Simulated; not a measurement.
# V2O4, a composed functional: a self-consistent calculation at fixed positions

Program: an electronic-structure code (development build), plane waves with its own PAW datasets. The cell is a known structure type with other elements put in, at an estimated volume. It was generated, and needn't be a real material.

## Input

Lengths are in Å, energies in eV and positions fractional. Keys for the starting density, mixing and convergence are left out.

```yaml
crystal:
  lattice:
    - [4.490523, 0.0, 0.0]
    - [0.0, 4.490523, 0.0]
    - [0.0, 0.0, 2.893524]
  atoms:
    - { symbol: V, position: [0.0, 0.0, 0.0], spin: 2.0 }
    - { symbol: V, position: [0.5, 0.5, 0.5], spin: 2.0 }
    - { symbol: O, position: [0.3045, 0.3045, 0.0] }
    - { symbol: O, position: [0.1955, 0.8045, 0.5] }
    - { symbol: O, position: [0.6955, 0.6955, 0.0] }
    - { symbol: O, position: [0.8045, 0.1955, 0.5] }
kpoints:
  mp_grid: { grid: [4, 4, 6], shift: [0, 0, 0] }
magnetization:
  spin_polarized: true
scf:
  occupations: { method: gaussian, width: 0.1346 }
hamiltonian:
  pseudopotentials: { kind: paw }
  xc: { preset: r2scan0, exx: 0.34 }
basis:
  ecutwfc: 500
```

## Result

- Free energy: -8106.6081 eV per cell, -1351.1013 eV per atom (its zero depends on the PAW datasets)
- Energy extrapolated to zero smearing: -8106.6081 eV per cell
- Valence electrons: 50
- k-points at the start of the run: 24
- Spin: collinear
- Total spin moment of the cell: about 2.0 μB

Electrons near each atom are the smooth valence density's integral over a sphere (radii in Å: V 1.40, O 0.95). The spheres may overlap, only waves up to 11 Å⁻¹ are summed, and the values aren't ionic charges. The spin moments are the program's own, from other spheres that don't overlap.

| Atom | Electrons | Spin moment, μB |
|---|---|---|
| V 1 | 13.32 | 0.84 |
| V 2 | 13.32 | 0.84 |
| O 3 | 5.86 | -0.02 |
| O 4 | 5.86 | -0.02 |
| O 5 | 5.86 | -0.02 |
| O 6 | 5.86 | -0.02 |

Long-wave Fourier components of the smooth valence density, as its integral over the cell times exp(-iG·r), in electrons:

| h k l | d, Å | Re | Im |
|---|---|---|---|
| 1 1 0 | 3.175 | 18.8 | 0.00 |
| 1 -1 0 | 3.175 | 18.8 | 0.00 |
| 0 1 1 | 2.432 | 8.38 | 0.00 |
| 0 1 -1 | 2.432 | 8.38 | 0.00 |
| 1 0 1 | 2.432 | 8.38 | 0.00 |
| 1 0 -1 | 2.432 | 8.38 | 0.00 |
| 0 2 0 | 2.245 | 1.85 | 0.00 |
| 2 0 0 | 2.245 | 1.85 | 0.00 |
| 1 1 1 | 2.139 | -12.0 | 0.00 |
| 1 1 -1 | 2.139 | -12.0 | 0.00 |
| 1 -1 1 | 2.139 | 12.0 | 0.00 |
| 1 -1 -1 | 2.139 | 12.0 | 0.00 |
| 1 2 0 | 2.008 | 7.20 | 0.00 |
| 1 -2 0 | 2.008 | -7.20 | 0.00 |

This state isn't known to be the ground state. A hybrid can settle in a wrong state on a partly filled d or f shell, so these values are doubtful.
